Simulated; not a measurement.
# Ni2As2, PBE +U: a self-consistent calculation at fixed positions

Program: an electronic-structure code (development build), plane waves with its own PAW datasets. The cell is a known structure type with other elements put in, at an estimated volume. It was generated, and needn't be a real material.

## Input

Lengths are in Å, energies in eV and positions fractional. Keys for the starting density, mixing and convergence are left out.

```yaml
crystal:
  lattice:
    - [5.13712063, 2.56856032, 2.56856032]
    - [2.56856032, 5.13712063, 2.56856032]
    - [2.56856032, 2.56856032, 5.13712063]
  atoms:
    - { symbol: Ni, position: [0.0, 0.0, 0.0], spin: 3.0 }
    - { symbol: Ni, position: [0.5, 0.5, 0.5], spin: 3.0 }
    - { symbol: As, position: [0.25, 0.25, 0.25] }
    - { symbol: As, position: [0.75, 0.75, 0.75] }
kpoints:
  mp_grid: { grid: [6, 6, 6], shift: [0.0, 0.0, 0.0] }
magnetization:
  spin_polarized: true
scf:
  occupations: { method: fermi_dirac, width: 0.0799 }
hamiltonian:
  pseudopotentials: { kind: paw }
  xc: pbe
  hubbard:
    projectors: all-electron-ortho-atomic
    sites: [{ species: Ni, l: d, u_eff: 2.57 }]
basis:
  ecutwfc: 420
```

## Result

- Free energy: -21389.1195 eV per cell, -5347.2799 eV per atom (its zero depends on the PAW datasets)
- Energy extrapolated to zero smearing: -21389.0924 eV per cell
- Valence electrons: 66
- k-points at the start of the run: 32
- Spin: collinear, with every site's spin moment under 0.01 μB

Electrons near each atom are the smooth valence density's integral over a sphere (radii in Å: Ni 1.38, As 1.40). The spheres may overlap, only waves up to 11 Å⁻¹ are summed, and the values aren't ionic charges.

| Atom | Electrons |
|---|---|
| Ni 1 | 17.53 |
| Ni 2 | 17.53 |
| As 3 | 13.98 |
| As 4 | 13.98 |

Long-wave Fourier components of the smooth valence density, as the integral over the cell of the density times exp(-iG·r), in electrons:

| h k l | d, Å | Re | Im |
|---|---|---|---|
| 2 2 2 | 2.966 | 7.28 | 0.00 |
| 0 1 1 | 2.966 | 7.28 | 0.00 |
| 1 0 1 | 2.966 | 7.28 | 0.00 |
| 1 1 0 | 2.966 | 7.28 | 0.00 |
| 1 1 2 | 2.569 | 42.9 | 0.00 |
| 1 2 1 | 2.569 | 42.9 | 0.00 |
| 2 1 1 | 2.569 | 42.9 | 0.00 |
| 2 3 3 | 1.816 | 32.2 | 0.00 |
| 3 2 3 | 1.816 | 32.2 | 0.00 |
| 3 3 2 | 1.816 | 32.2 | 0.00 |
| 0 1 -1 | 1.816 | 32.2 | 0.00 |
| 1 0 -1 | 1.816 | 32.2 | 0.00 |
| 1 -1 0 | 1.816 | 32.2 | 0.00 |
| 3 3 4 | 1.549 | 5.71 | 0.00 |

This state isn't known to be the ground state.
